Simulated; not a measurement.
# B2Ru3Sm, r2SCAN: a self-consistent calculation at fixed positions

Program: an electronic-structure code (development build), plane waves with its own PAW datasets. The cell is a known structure type with other elements put in, then strained and with its atoms displaced. It was generated, and needn't be a real material.

## Input

Lengths are in Å, energies in eV and positions fractional. Keys for the starting density, mixing and convergence are left out.

```yaml
crystal:
  lattice:
    - [2.800395, 4.775816, -0.044608]
    - [-2.980701, 4.879915, -0.240388]
    - [0.108043, -0.090804, 3.152576]
  atoms:
    - { symbol: B, position: [0.34096, 0.315686, 0.998979] }
    - { symbol: B, position: [0.671219, 0.668705, 0.988] }
    - { symbol: Ru, position: [0.500392, 0.506428, 0.490167] }
    - { symbol: Ru, position: [0.494867, 0.01635, 0.491303] }
    - { symbol: Ru, position: [0.997893, 0.499651, 0.504693] }
    - { symbol: Sm, position: [0.995189, 0.013974, 0.005185] }
kpoints:
  mp_grid: { grid: [4, 4, 6], shift: [0.0, 0.0, 0.0] }
magnetization:
  spin_polarized: false
scf:
  occupations: { method: fermi_dirac, width: 0.0111 }
  lower_state_search: standard
hamiltonian:
  pseudopotentials: { kind: paw }
  xc: r2scan
basis:
  ecutwfc: 500
```

## Result

- Free energy: -26240.2339 eV per cell, -4373.3723 eV per atom (its zero depends on the PAW datasets)
- Energy extrapolated to zero smearing: -26240.2326 eV per cell
- Valence electrons: 70
- k-points at the start of the run: 52
- Spin: not polarised

Electrons near each atom are the smooth valence density's integral over a sphere (radii in Å: B 1.15, Ru 1.40, Sm 1.40). The spheres may overlap, only waves up to 11 Å⁻¹ are summed, and the values aren't ionic charges.

| Atom | Electrons |
|---|---|
| B 1 | 2.94 |
| B 2 | 2.88 |
| Ru 3 | 15.26 |
| Ru 4 | 15.31 |
| Ru 5 | 15.27 |
| Sm 6 | 13.71 |

Long-wave Fourier components of the smooth valence density, as its integral over the cell times exp(-iG·r), in electrons:

| h k l | d, Å | Re | Im |
|---|---|---|---|
| 0 1 0 | 5.025 | -2.93 | -2.06 |
| 1 0 0 | 4.878 | -3.10 | 0.24 |
| 1 1 0 | 4.820 | -3.25 | -0.57 |
| 0 0 1 | 3.143 | -18.2 | -1.04 |
| 1 -1 0 | 2.884 | 1.34 | -0.30 |
| 1 2 0 | 2.848 | 1.36 | 1.52 |
| 0 1 -1 | 2.776 | 16.0 | 0.34 |
| 2 1 0 | 2.768 | 1.17 | -0.47 |
| 1 1 -1 | 2.704 | 15.1 | 0.08 |
| 1 0 1 | 2.676 | 15.0 | 1.37 |
| 1 0 -1 | 2.610 | 14.8 | -0.54 |
| 1 1 1 | 2.567 | 14.4 | -1.12 |
| 0 1 1 | 2.566 | 14.4 | -0.61 |
| 0 2 0 | 2.513 | 29.5 | -3.65 |

This state isn't known to be the ground state.
